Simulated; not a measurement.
# S8Y4K2Cu2Se, PBEsol +U: a self-consistent calculation at fixed positions

Program: an electronic-structure code (development build), plane waves with its own PAW datasets. The cell is a crystal's, with a point defect. It was generated, and needn't be a real material.

## Input

Lengths are in Å, energies in eV and positions fractional. Keys for the starting density, mixing and convergence are left out.

```yaml
crystal:
  lattice:
    - [4.028737, 0.010768, 0.001377]
    - [1.996167, -6.84392, 0.010579]
    - [-0.004766, 0.020261, -13.923058]
  atoms:
    - { symbol: S, position: [0.248203, 0.463604, 0.394906] }
    - { symbol: S, position: [0.748114, 0.52443, 0.896431] }
    - { symbol: S, position: [0.729946, 0.525002, 0.605276] }
    - { symbol: S, position: [0.252748, 0.484304, 0.114039] }
    - { symbol: "Y", position: [0.374856, 0.262131, 0.933675] }
    - { symbol: "Y", position: [0.624981, 0.736468, 0.446159] }
    - { symbol: "Y", position: [0.639087, 0.734467, 0.068042] }
    - { symbol: "Y", position: [0.377613, 0.269861, 0.569902] }
    - { symbol: S, position: [0.999952, 0.000114, 0.001706] }
    - { symbol: S, position: [0.002969, 0.006068, 0.488731] }
    - { symbol: K, position: [0.114952, 0.783355, 0.747281] }
    - { symbol: K, position: [0.886881, 0.238804, 0.255225] }
    - { symbol: S, position: [0.427613, 0.128964, 0.760333] }
    - { symbol: S, position: [0.571169, 0.871275, 0.244879] }
    - { symbol: Cu, position: [0.826892, 0.32384, 0.752686], spin: 0.0 }
    - { symbol: Cu, position: [0.169087, 0.656054, 0.246375], spin: -2.94 }
    - { symbol: Se, position: [0.530623, 0.908055, 0.891004] }
kpoints:
  mp_grid: { grid: [5, 3, 2], shift: [0.0, 0.0, 0.0] }
magnetization:
  spin_polarized: true
scf:
  occupations: { method: cold, width: 0.0347 }
  lower_state_search: "off"
hamiltonian:
  pseudopotentials: { kind: paw }
  xc: pbesol
  hubbard: { projectors: atomic, sites: [{ species: Cu, l: d, u_eff: 1.95 }] }
basis:
  ecutwfc: 420
```

## Result

- Free energy: -43915.0265 eV per cell, -2583.2369 eV per atom (its zero depends on the PAW datasets)
- Valence electrons: 164
- Spin: collinear
- Total spin moment of the cell: about -1.2 μB

Electrons near each atom are the smooth valence density's integral over a sphere (radii in Å: S 1.32, Y 1.40, K 1.40, Cu 1.40, Se 1.40). The spheres may overlap, only waves up to 11 Å⁻¹ are summed, and the values aren't ionic charges. The spin moments are the program's own, from other spheres that don't overlap.

| Atom | Electrons | Spin moment, μB |
|---|---|---|
| S 1 | 5.34 | -0.01 |
| S 2 | 5.42 | -0.05 |
| S 3 | 5.42 | -0.01 |
| S 4 | 5.45 | -0.01 |
| Y 5 | 9.07 | -0.03 |
| Y 6 | 8.77 | 0.00 |
| Y 7 | 8.96 | -0.05 |
| Y 8 | 8.80 | -0.02 |
| S 9 | 5.33 | -0.10 |
| S 10 | 5.31 | 0.00 |
| K 11 | 7.91 | -0.01 |
| K 12 | 7.83 | 0.00 |
| S 13 | 5.49 | -0.12 |
| S 14 | 5.33 | -0.02 |
| Cu 15 | 18.53 | -0.04 |
| Cu 16 | 18.64 | -0.01 |
| Se 17 | 15.35 | -0.24 |

Long-wave Fourier components of the smooth valence density, as its integral over the cell times exp(-iG·r), in electrons:

| h k l | d, Å | Re | Im |
|---|---|---|---|
| 0 0 1 | 13.923 | 12.7 | 9.93 |
| 0 0 2 | 6.962 | -18.6 | 13.9 |
| 0 1 0 | 6.849 | -10.1 | 6.46 |
| 0 1 -1 | 6.153 | -20.0 | -3.80 |
| 0 1 1 | 6.139 | 39.3 | 16.7 |
| 0 1 -2 | 4.889 | 17.4 | -9.32 |
| 0 1 2 | 4.875 | 10.8 | 16.2 |
| 0 0 3 | 4.641 | -10.3 | 12.1 |
| 1 0 0 | 3.871 | -6.10 | 2.83 |
| 1 1 0 | 3.859 | -4.38 | -3.87 |
| 0 1 -3 | 3.847 | 0.61 | -10.8 |
| 0 1 3 | 3.837 | -8.10 | -0.10 |
| 1 0 1 | 3.729 | -28.9 | -7.21 |
| 1 0 -1 | 3.729 | 10.9 | 11.1 |

This state isn't known to be the ground state.
